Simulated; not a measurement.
# P6Ag6Ca6, PBE: a self-consistent calculation at fixed positions

Program: an electronic-structure code (development build), plane waves with its own PAW datasets. The cell is disordered. It was generated, and needn't be a real material.

## Input

Lengths are in Å, energies in eV and positions fractional. Keys for the starting density, mixing and convergence are left out.

```yaml
crystal:
  lattice:
    - [7.575613, 1.492503, -0.094654]
    - [-0.629952, 6.812677, 0.092606]
    - [-0.346863, -0.032646, 7.298767]
  atoms:
    - { symbol: P, position: [0.438593, 0.358444, 0.678252] }
    - { symbol: P, position: [0.693768, 0.551961, 0.711199] }
    - { symbol: P, position: [0.444236, 0.641839, 0.499223] }
    - { symbol: P, position: [0.970536, 0.789507, 0.215933] }
    - { symbol: Ag, position: [0.726947, 0.779612, 0.43706] }
    - { symbol: Ag, position: [0.2397, 0.927142, 0.35974] }
    - { symbol: Ag, position: [0.607921, 0.375636, 0.007282] }
    - { symbol: Ag, position: [0.038429, 0.146798, 0.084447] }
    - { symbol: Ag, position: [0.403611, 0.688661, 0.837423] }
    - { symbol: Ag, position: [0.136007, 0.51937, 0.002768] }
    - { symbol: Ca, position: [0.360507, 0.323515, 0.309596] }
    - { symbol: Ca, position: [0.528586, 0.956374, 0.111247] }
    - { symbol: Ca, position: [0.213336, 0.08158, 0.736644] }
    - { symbol: Ca, position: [0.698834, 0.05599, 0.747751] }
    - { symbol: Ca, position: [0.770907, 0.208286, 0.358691] }
    - { symbol: Ca, position: [0.071486, 0.677373, 0.622093] }
    - { symbol: P, position: [0.842667, 0.722435, 0.932239] }
    - { symbol: P, position: [0.01565, 0.463136, 0.314819] }
kpoints:
  mp_grid: { grid: [3, 3, 3], shift: [0.5, 0.0, 0.0] }
magnetization:
  spin_polarized: false
scf:
  occupations: { method: fermi_dirac }
  lower_state_search: "off"
hamiltonian:
  pseudopotentials: { kind: paw }
  xc: pbe
basis:
  ecutwfc: 420
```

## Result

- Free energy: -60978.3209 eV per cell, -3387.6845 eV per atom (its zero depends on the PAW datasets)
- Energy extrapolated to zero smearing: -60978.1658 eV per cell
- Valence electrons: 204
- k-points at the start of the run: 14
- Spin: not polarised

Electrons near each atom are the smooth valence density's integral over a sphere (radii in Å: P 1.39, Ag 1.40, Ca 1.40). The spheres may overlap, only waves up to 11 Å⁻¹ are summed, and the values aren't ionic charges.

| Atom | Electrons |
|---|---|
| P 1 | 4.70 |
| P 2 | 4.67 |
| P 3 | 4.72 |
| P 4 | 4.66 |
| Ag 5 | 18.24 |
| Ag 6 | 18.19 |
| Ag 7 | 18.14 |
| Ag 8 | 18.07 |
| Ag 9 | 18.30 |
| Ag 10 | 18.16 |
| Ca 11 | 8.67 |
| Ca 12 | 8.53 |
| Ca 13 | 8.49 |
| Ca 14 | 8.58 |
| Ca 15 | 8.56 |
| Ca 16 | 8.60 |
| P 17 | 4.65 |
| P 18 | 4.62 |

Long-wave Fourier components of the smooth valence density, as the integral over the cell of the density times exp(-iG·r), in electrons:

| h k l | d, Å | Re | Im |
|---|---|---|---|
| 1 0 0 | 7.667 | -5.57 | -12.4 |
| 0 0 1 | 7.293 | 19.0 | -10.8 |
| 0 1 0 | 6.805 | -1.19 | 12.1 |
| 1 0 -1 | 5.454 | 1.87 | 6.87 |
| 1 1 0 | 5.372 | 11.4 | -3.90 |
| 1 0 1 | 5.129 | 3.22 | -25.4 |
| 0 1 1 | 5.025 | -37.0 | -41.7 |
| 0 1 -1 | 4.927 | -6.85 | -9.14 |
| 1 -1 0 | 4.848 | 2.57 | 5.75 |
| 1 1 -1 | 4.383 | 21.5 | -9.33 |
| 1 1 1 | 4.269 | 8.80 | 9.80 |
| 1 -1 -1 | 4.139 | -0.20 | 19.9 |
| 1 -1 1 | 3.942 | -18.5 | 11.2 |
| 2 0 0 | 3.833 | -12.1 | -29.2 |

This state isn't known to be the ground state.
